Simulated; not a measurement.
# GaAg, a composed functional: a self-consistent calculation at fixed positions

Program: an electronic-structure code (development build), plane waves with its own PAW datasets. The cell matches entry 1509342 of the Crystallography Open Database, at 1.007 times its volume per atom.

## Input

Lengths are in Å, energies in eV and positions fractional. Keys for the starting density, mixing and convergence are left out.

```yaml
crystal:
  lattice:
    - [3.178825, 0.0, 0.0]
    - [0.0, 3.178825, 0.0]
    - [0.0, 0.0, 3.178825]
  atoms:
    - { symbol: Ga, position: [0.5, 0.5, 0.5] }
    - { symbol: Ag, position: [0.0, 0.0, 0.0] }
kpoints:
  mp_grid: { grid: [4, 4, 4], shift: [0, 0, 0] }
magnetization:
  spin_polarized: false
scf:
  occupations: { method: fermi_dirac }
hamiltonian:
  pseudopotentials: { kind: paw }
  xc:
    exchange: pbe
    correlation: pbe
    exx: { coeff: 0.148, omega: 0.326 }
basis:
  ecutwfc: 420
```

## Result

The hybrid ran on the mesh above. Its free energy and density were then corrected to a 6×6×6 mesh, by adding the change that a PBE run showed between the two meshes.

- Free energy: -11375.5081 eV per cell, -5687.7540 eV per atom (its zero depends on the PAW datasets)
- Valence electrons: 32
- k-points at the start of the run: 10
- Spin: not polarised

Electrons near each atom are the smooth valence density's integral over a sphere (radii in Å: Ga 1.40, Ag 1.40). The spheres may overlap, only waves up to 11 Å⁻¹ are summed, and the values aren't ionic charges.

| Atom | Electrons |
|---|---|
| Ga 1 | 12.08 |
| Ag 2 | 18.22 |

Long-wave Fourier components of the smooth valence density, as its integral over the cell times exp(-iG·r), in electrons:

| h k l | d, Å | Re | Im |
|---|---|---|---|
| 0 0 1 | 3.179 | 3.80 | 0.00 |
| 0 1 0 | 3.179 | 3.80 | 0.00 |
| 1 0 0 | 3.179 | 3.80 | 0.00 |
| 0 1 1 | 2.248 | 17.2 | 0.00 |
| 0 1 -1 | 2.248 | 17.2 | 0.00 |
| 1 0 1 | 2.248 | 17.2 | 0.00 |
| 1 0 -1 | 2.248 | 17.2 | 0.00 |
| 1 1 0 | 2.248 | 17.2 | 0.00 |
| 1 -1 0 | 2.248 | 17.2 | 0.00 |
| 1 1 1 | 1.835 | 0.89 | 0.00 |
| 1 1 -1 | 1.835 | 0.89 | 0.00 |
| 1 -1 1 | 1.835 | 0.89 | 0.00 |
| 1 -1 -1 | 1.835 | 0.89 | 0.00 |
| 0 0 2 | 1.589 | 11.4 | 0.00 |

This state isn't known to be the ground state.
